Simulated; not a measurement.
# Ce2H6Si2, r2SCAN +U: a self-consistent calculation at fixed positions

Program: an electronic-structure code (development build), plane waves with its own PAW datasets. The cell is a known structure type with other elements put in, at an estimated volume. It was generated, and needn't be a real material.

## Input

Lengths are in Å, energies in eV and positions fractional. Keys for the starting density, mixing and convergence are left out.

```yaml
crystal:
  lattice:
    - [6.50785028, 0.0, 0.0]
    - [0.0, 5.22439302, 0.0]
    - [-1.2847696, 0.0, 4.0678352]
  atoms:
    - { symbol: Ce, position: [0.7755, 0.25, 0.6209] }
    - { symbol: Ce, position: [0.2245, 0.75, 0.3791] }
    - { symbol: H, position: [0.376, 0.25, 0.311] }
    - { symbol: H, position: [0.624, 0.75, 0.689] }
    - { symbol: Si, position: [0.215, 0.25, 0.999] }
    - { symbol: Si, position: [0.785, 0.75, 0.001] }
    - { symbol: H, position: [0.179, 0.018, 0.845] }
    - { symbol: H, position: [0.821, 0.518, 0.155] }
    - { symbol: H, position: [0.821, 0.982, 0.155] }
    - { symbol: H, position: [0.179, 0.482, 0.845] }
kpoints:
  mp_grid: { grid: [3, 4, 5], shift: [0.5, 0.0, 0.5] }
magnetization:
  spin_polarized: true
scf:
  occupations: { method: fermi_dirac }
hamiltonian:
  pseudopotentials: { kind: paw }
  xc: r2scan
  hubbard:
    projectors: all-electron-ortho-atomic
    sites: [{ species: Ce, l: f, u_eff: 2.7 }]
basis:
  ecutwfc: 500
```

## Result

- Free energy: -14548.9488 eV per cell, -1454.8949 eV per atom (its zero depends on the PAW datasets)
- Energy extrapolated to zero smearing: -14548.8656 eV per cell
- Valence electrons: 38
- k-points at the start of the run: 24
- Spin: collinear
- Total spin moment of the cell: about 3.6 μB

Electrons near each atom are the smooth valence density's integral over a sphere (radii in Å: Ce 1.40, H 0.66, Si 1.40). The spheres may overlap, only waves up to 11 Å⁻¹ are summed, and the values aren't ionic charges. The spin moments are the program's own, from other spheres that don't overlap.

| Atom | Electrons | Spin moment, μB |
|---|---|---|
| Ce 1 | 9.38 | 1.13 |
| Ce 2 | 9.38 | 1.13 |
| H 3 | 0.76 | 0.00 |
| H 4 | 0.76 | 0.00 |
| Si 5 | 4.29 | 0.01 |
| Si 6 | 4.29 | 0.01 |
| H 7 | 0.80 | 0.00 |
| H 8 | 0.80 | 0.00 |
| H 9 | 0.80 | 0.00 |
| H 10 | 0.80 | 0.00 |

Long-wave Fourier components of the smooth valence density, as its integral over the cell times exp(-iG·r), in electrons:

| h k l | d, Å | Re | Im |
|---|---|---|---|
| 1 0 0 | 6.206 | 4.61 | 0.00 |
| 0 0 1 | 4.068 | -4.48 | 0.00 |
| 1 0 -1 | 3.999 | 8.37 | 0.00 |
| 1 1 0 | 3.997 | 7.89 | 0.00 |
| 1 -1 0 | 3.997 | -7.89 | 0.00 |
| 0 1 1 | 3.210 | 5.98 | 0.00 |
| 0 1 -1 | 3.210 | -5.98 | 0.00 |
| 1 1 -1 | 3.175 | -11.5 | 0.00 |
| 1 -1 -1 | 3.175 | 11.5 | 0.00 |
| 2 0 0 | 3.103 | -12.8 | 0.00 |
| 1 0 1 | 3.011 | -4.57 | 0.00 |
| 2 0 -1 | 2.929 | 2.46 | 0.00 |
| 2 1 0 | 2.668 | 2.65 | 0.00 |
| 2 -1 0 | 2.668 | -2.65 | 0.00 |

This state isn't known to be the ground state. An open f shell has many self-consistent states, and a run often ends in a higher one.
